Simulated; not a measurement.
# Li2TlMg, PBE: a self-consistent calculation at fixed positions

Program: an electronic-structure code (development build), plane waves with its own PAW datasets. The cell is strained, with displaced atoms. It was generated, and needn't be a real material.

## Input

Lengths are in Å, energies in eV and positions fractional. Keys for the starting density, mixing and convergence are left out.

```yaml
crystal:
  lattice:
    - [-0.090034, 3.425236, 3.309625]
    - [3.576855, -0.086479, 3.306069]
    - [3.504755, 3.349581, -0.014379]
  atoms:
    - { symbol: Li, position: [0.15707, 0.307259, 0.292167] }
    - { symbol: Li, position: [0.775782, 0.762199, 0.717071] }
    - { symbol: Tl, position: [0.482065, 0.48154, 0.468828] }
    - { symbol: Mg, position: [0.978571, 0.013696, 0.044935] }
kpoints:
  mp_grid: { grid: [5, 5, 5], shift: [0.0, 0.0, 0.0] }
magnetization:
  spin_polarized: false
scf:
  occupations: { method: fermi_dirac }
  lower_state_search: "off"
hamiltonian:
  pseudopotentials: { kind: paw }
  xc: pbe
basis:
  ecutwfc: 420
```

## Result

- Free energy: -13777.8341 eV per cell, -3444.4585 eV per atom (its zero depends on the PAW datasets)
- Energy extrapolated to zero smearing: -13777.8077 eV per cell
- Valence electrons: 29
- k-points at the start of the run: 63
- Spin: not polarised

Electrons near each atom are the smooth valence density's integral over a sphere (radii in Å: Li 1.40, Tl 1.40, Mg 1.40). The spheres may overlap, only waves up to 11 Å⁻¹ are summed, and the values aren't ionic charges.

| Atom | Electrons |
|---|---|
| Li 1 | 2.73 |
| Li 2 | 2.68 |
| Tl 3 | 11.35 |
| Mg 4 | 8.83 |

Long-wave Fourier components of the smooth valence density, as its integral over the cell times exp(-iG·r), in electrons:

| h k l | d, Å | Re | Im |
|---|---|---|---|
| 1 0 0 | 4.031 | 0.52 | 0.39 |
| 0 1 0 | 4.026 | -1.61 | -1.58 |
| 0 0 1 | 3.922 | -2.10 | -3.89 |
| 1 1 1 | 3.900 | -0.32 | -5.43 |
| 0 1 1 | 3.583 | 11.2 | 0.70 |
| 1 0 1 | 3.428 | 11.0 | 0.56 |
| 1 1 0 | 3.315 | 11.0 | 2.12 |
| 1 -1 0 | 2.536 | 14.5 | 2.61 |
| 1 0 -1 | 2.440 | 13.6 | 2.81 |
| 1 2 1 | 2.427 | 13.6 | -0.13 |
| 1 1 2 | 2.422 | 12.9 | -0.33 |
| 0 1 -1 | 2.387 | 14.4 | 0.23 |
| 2 1 1 | 2.379 | 13.6 | 2.45 |
| 1 -1 -1 | 2.166 | -0.85 | 2.84 |

This state isn't known to be the ground state.
